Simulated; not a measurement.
# F2I2O6La3Mg3Tl3, PBE: a self-consistent calculation at fixed positions

Program: an electronic-structure code (development build), plane waves with its own PAW datasets. The cell is a stack of two films. It was generated, and needn't be a real material.

## Input

Lengths are in Å, energies in eV and positions fractional. Keys for the starting density, mixing and convergence are left out.

```yaml
crystal:
  lattice:
    - [4.439192, 0.00152, -0.085228]
    - [0.004658, 7.128625, 0.017416]
    - [-0.240074, 0.030523, 12.798133]
  atoms:
    - { symbol: F, position: [0.479232, 0.599423, 0.069057] }
    - { symbol: F, position: [0.491834, 0.079996, 0.093665] }
    - { symbol: I, position: [0.005102, 0.337874, 0.191712] }
    - { symbol: I, position: [0.043249, 0.838967, 0.230207] }
    - { symbol: O, position: [0.384552, 0.326956, 0.175269] }
    - { symbol: O, position: [0.414882, 0.840478, 0.155818] }
    - { symbol: O, position: [0.100796, 0.018953, 0.300415] }
    - { symbol: O, position: [0.944478, 0.543143, 0.119591] }
    - { symbol: O, position: [0.980492, 0.150769, 0.124419] }
    - { symbol: O, position: [0.131459, 0.646447, 0.317232] }
    - { symbol: La, position: [0.575878, 0.390494, 0.482083] }
    - { symbol: La, position: [0.546585, 0.239663, 0.820614] }
    - { symbol: La, position: [0.518204, 0.763449, 0.7292] }
    - { symbol: Mg, position: [0.044496, 0.719446, 0.480706] }
    - { symbol: Mg, position: [0.046597, 0.086704, 0.618227] }
    - { symbol: Mg, position: [0.074583, 0.555802, 0.90071] }
    - { symbol: Tl, position: [0.520148, 0.954373, 0.487629] }
    - { symbol: Tl, position: [0.025608, 0.435187, 0.667814] }
    - { symbol: Tl, position: [0.083814, 0.940755, 0.856274] }
kpoints:
  mp_grid: { grid: [4, 3, 2], shift: [0.5, 0.5, 0.0] }
magnetization:
  spin_polarized: false
scf:
  occupations: { method: fermi_dirac }
  lower_state_search: "off"
hamiltonian:
  pseudopotentials: { kind: paw }
  xc: pbe
basis:
  ecutwfc: 420
```

## Result

- Free energy: -78877.3348 eV per cell, -4151.4387 eV per atom (its zero depends on the PAW datasets)
- Energy extrapolated to zero smearing: -78877.1010 eV per cell
- Valence electrons: 186
- k-points at the start of the run: 12
- Spin: not polarised

Electrons near each atom are the smooth valence density's integral over a sphere (radii in Å: F 0.96, I 1.40, O 0.95, La 1.40, Mg 1.40, Tl 1.40). The spheres may overlap, only waves up to 11 Å⁻¹ are summed, and the values aren't ionic charges.

| Atom | Electrons |
|---|---|
| F 1 | 6.52 |
| F 2 | 6.51 |
| I 3 | 17.38 |
| I 4 | 16.68 |
| O 5 | 5.80 |
| O 6 | 5.48 |
| O 7 | 6.03 |
| O 8 | 5.78 |
| O 9 | 6.01 |
| O 10 | 5.77 |
| La 11 | 8.21 |
| La 12 | 8.26 |
| La 13 | 8.30 |
| Mg 14 | 9.05 |
| Mg 15 | 9.08 |
| Mg 16 | 8.79 |
| Tl 17 | 11.44 |
| Tl 18 | 11.55 |
| Tl 19 | 11.49 |

Long-wave Fourier components of the smooth valence density, as its integral over the cell times exp(-iG·r), in electrons:

| h k l | d, Å | Re | Im |
|---|---|---|---|
| 0 0 1 | 12.791 | 3.35 | -18.6 |
| 0 1 0 | 7.129 | 4.15 | 5.76 |
| 0 0 2 | 6.396 | -21.9 | -27.9 |
| 0 1 1 | 6.240 | -3.50 | -7.69 |
| 0 1 -1 | 6.214 | -9.90 | -4.36 |
| 0 1 2 | 4.772 | -20.9 | 9.92 |
| 0 1 -2 | 4.749 | 16.0 | -2.63 |
| 1 0 0 | 4.437 | 34.5 | -23.6 |
| 0 0 3 | 4.264 | -46.2 | 4.98 |
| 1 0 -1 | 4.242 | 8.71 | 7.23 |
| 1 0 1 | 4.143 | -6.90 | -16.4 |
| 1 1 0 | 3.769 | 1.45 | -0.94 |
| 1 -1 0 | 3.765 | -18.1 | -8.26 |
| 1 0 -2 | 3.712 | -30.1 | 12.8 |

This state isn't known to be the ground state.
